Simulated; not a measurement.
# Hf8O15C, r2SCAN: a self-consistent calculation at fixed positions

Program: an electronic-structure code (development build), plane waves with its own PAW datasets. The cell is a crystal's, with a point defect. It was generated, and needn't be a real material.

## Input

Lengths are in Å, energies in eV and positions fractional. Keys for the starting density, mixing and convergence are left out.

```yaml
crystal:
  lattice:
    - [0.0, 5.06692204, 5.06692204]
    - [5.06692204, 0.0, 5.06692204]
    - [5.06692204, 5.06692204, 0.0]
  atoms:
    - { symbol: Hf, position: [0.003316506, 0.003316506, 0.003316506] }
    - { symbol: Hf, position: [0.003316506, 0.003316506, 0.490050482] }
    - { symbol: Hf, position: [0.003316506, 0.490050482, 0.003316506] }
    - { symbol: Hf, position: [0.0, 0.5, 0.5] }
    - { symbol: Hf, position: [0.490050482, 0.003316506, 0.003316506] }
    - { symbol: Hf, position: [0.5, 0.0, 0.5] }
    - { symbol: Hf, position: [0.5, 0.5, 0.0] }
    - { symbol: Hf, position: [0.5, 0.5, 0.5] }
    - { symbol: O, position: [0.125, 0.125, 0.125] }
    - { symbol: O, position: [0.125, 0.125, 0.625] }
    - { symbol: O, position: [0.125, 0.625, 0.125] }
    - { symbol: O, position: [0.125, 0.625, 0.625] }
    - { symbol: O, position: [0.625, 0.125, 0.125] }
    - { symbol: O, position: [0.625, 0.125, 0.625] }
    - { symbol: O, position: [0.625, 0.625, 0.125] }
    - { symbol: O, position: [0.625, 0.625, 0.625] }
    - { symbol: O, position: [0.375, 0.375, 0.375] }
    - { symbol: O, position: [0.375, 0.375, 0.875] }
    - { symbol: O, position: [0.375, 0.875, 0.375] }
    - { symbol: O, position: [0.375, 0.875, 0.875] }
    - { symbol: O, position: [0.875, 0.375, 0.375] }
    - { symbol: O, position: [0.875, 0.375, 0.875] }
    - { symbol: O, position: [0.875, 0.875, 0.375] }
    - { symbol: C, position: [0.875, 0.875, 0.875], spin: 1.0 }
kpoints:
  mp_grid: { grid: [3, 3, 3], shift: [0.0, 0.0, 0.0] }
magnetization:
  spin_polarized: true
scf:
  occupations: { method: fermi_dirac, width: 0.0755 }
hamiltonian:
  pseudopotentials: { kind: paw }
  xc: r2scan
basis:
  ecutwfc: 500
total_charge: -1
```

## Result

- Free energy: -134667.4324 eV per cell, -5611.1430 eV per atom (its zero depends on the PAW datasets)
- Energy extrapolated to zero smearing: -134667.4262 eV per cell
- Valence electrons: 303
- k-points at the start of the run: 14 (the crystal's symmetry wasn't imposed)
- Spin: collinear

Electrons near each atom are the smooth valence density's integral over a sphere (radii in Å: Hf 1.40, O 0.95, C 1.06). The spheres may overlap, only waves up to 11 Å⁻¹ are summed, and the values aren't ionic charges. The spin moments are the program's own, from other spheres that don't overlap.

| Atom | Electrons | Spin moment, μB |
|---|---|---|
| Hf 1 | 24.25 | 0.00 |
| Hf 2 | 24.22 | 0.05 |
| Hf 3 | 24.25 | 0.00 |
| Hf 4 | 24.14 | 0.00 |
| Hf 5 | 24.25 | 0.00 |
| Hf 6 | 24.14 | 0.00 |
| Hf 7 | 24.13 | 0.01 |
| Hf 8 | 24.14 | 0.00 |
| O 9 | 5.93 | 0.03 |
| O 10 | 5.86 | 0.02 |
| O 11 | 5.86 | 0.03 |
| O 12 | 5.86 | 0.02 |
| O 13 | 5.86 | 0.03 |
| O 14 | 5.86 | 0.02 |
| O 15 | 5.86 | 0.03 |
| O 16 | 5.87 | 0.00 |
| O 17 | 5.87 | 0.01 |
| O 18 | 5.88 | 0.00 |
| O 19 | 5.88 | 0.00 |
| O 20 | 5.88 | 0.00 |
| O 21 | 5.88 | 0.00 |
| O 22 | 5.88 | 0.00 |
| O 23 | 5.88 | 0.00 |
| C 24 | 3.93 | 0.50 |

Long-wave Fourier components of the smooth valence density, as its integral over the cell times exp(-iG·r), in electrons:

| h k l | d, Å | Re | Im |
|---|---|---|---|
| 0 0 1 | 5.851 | -1.26 | -4.14 |
| 0 1 0 | 5.851 | -1.28 | -4.19 |
| 1 0 0 | 5.851 | -1.28 | -4.19 |
| 1 1 1 | 5.851 | 1.28 | -4.19 |
| 0 1 1 | 5.067 | -0.01 | -5.51 |
| 1 0 1 | 5.067 | -0.01 | -5.51 |
| 1 1 0 | 5.067 | 0.01 | -5.51 |
| 0 1 -1 | 3.583 | -1.74 | -0.01 |
| 1 0 -1 | 3.583 | -1.74 | -0.01 |
| 1 1 2 | 3.583 | 1.74 | -0.01 |
| 1 -1 0 | 3.583 | -1.92 | 0.00 |
| 1 2 1 | 3.583 | 1.92 | 0.00 |
| 2 1 1 | 3.583 | 1.92 | 0.00 |
| 0 1 2 | 3.055 | 1.19 | -2.12 |

This state isn't known to be the ground state.
